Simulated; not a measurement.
# S2NaCr, a composed functional: a self-consistent calculation at fixed positions

Program: an electronic-structure code (development build), plane waves with its own PAW datasets. The cell matches entry 1539842 of the Crystallography Open Database, at 1.016 times its volume per atom.

## Input

Lengths are in Å, energies in eV and positions fractional. Keys for the starting density, mixing and convergence are left out.

```yaml
crystal:
  lattice:
    - [3.529076, 0.0, 0.0]
    - [-1.764538, 3.05627, 0.0]
    - [-1.764538, 1.018757, 6.558783]
  atoms:
    - { symbol: S, position: [0.264, 0.736, 0.792] }
    - { symbol: S, position: [0.736, 0.264, 0.208] }
    - { symbol: Na, position: [0.5, 0.5, 0.5] }
    - { symbol: Cr, position: [0.0, 0.0, 0.0], spin: 3.0 }
kpoints:
  mp_grid: { grid: [4, 4, 2], shift: [0, 0, 0] }
magnetization:
  spin_polarized: true
scf:
  occupations: { method: fermi_dirac, width: 0.0243 }
hamiltonian:
  pseudopotentials: { kind: paw }
  xc:
    exchange: pbe
    correlation: pbe
    exx: { coeff: 0.446, omega: 0.275 }
basis:
  ecutwfc: 420
```

## Result

The hybrid ran on the mesh above. Its free energy and density were then corrected to a 6×6×3 mesh, by adding the change that a PBE run showed between the two meshes.

- Free energy: -6674.1861 eV per cell, -1668.5465 eV per atom (its zero depends on the PAW datasets)
- Valence electrons: 35
- k-points at the start of the run: 14
- Spin: collinear
- Total spin moment of the cell: about 3.0 μB

Electrons near each atom are the smooth valence density's integral over a sphere (radii in Å: S 1.32, Na 1.40, Cr 1.40). The spheres may overlap, only waves up to 11 Å⁻¹ are summed, and the values aren't ionic charges. The spin moments are the program's own, from other spheres that don't overlap.

| Atom | Electrons | Spin moment, μB |
|---|---|---|
| S 1 | 5.48 | -0.10 |
| S 2 | 5.48 | -0.10 |
| Na 3 | 8.34 | 0.00 |
| Cr 4 | 13.17 | 2.95 |

Long-wave Fourier components of the smooth valence density, as its integral over the cell times exp(-iG·r), in electrons:

| h k l | d, Å | Re | Im |
|---|---|---|---|
| 0 0 1 | 6.559 | 7.04 | 0.00 |
| 0 0 2 | 3.279 | 11.3 | 0.00 |
| 1 0 0 | 3.020 | 2.16 | 0.00 |
| 0 1 0 | 3.020 | 2.16 | 0.00 |
| 1 -1 -1 | 3.020 | 2.16 | 0.00 |
| 0 1 1 | 2.919 | 10.7 | 0.00 |
| 1 0 -1 | 2.919 | 10.7 | 0.00 |
| 1 -1 0 | 2.919 | 10.7 | 0.00 |
| 1 0 1 | 2.596 | 18.3 | 0.00 |
| 1 -1 -2 | 2.596 | 18.3 | 0.00 |
| 0 1 -1 | 2.596 | 18.3 | 0.00 |
| 1 0 -2 | 2.414 | 0.47 | 0.00 |
| 0 1 2 | 2.414 | 0.47 | 0.00 |
| 1 -1 1 | 2.414 | 0.47 | 0.00 |

This state isn't known to be the ground state.
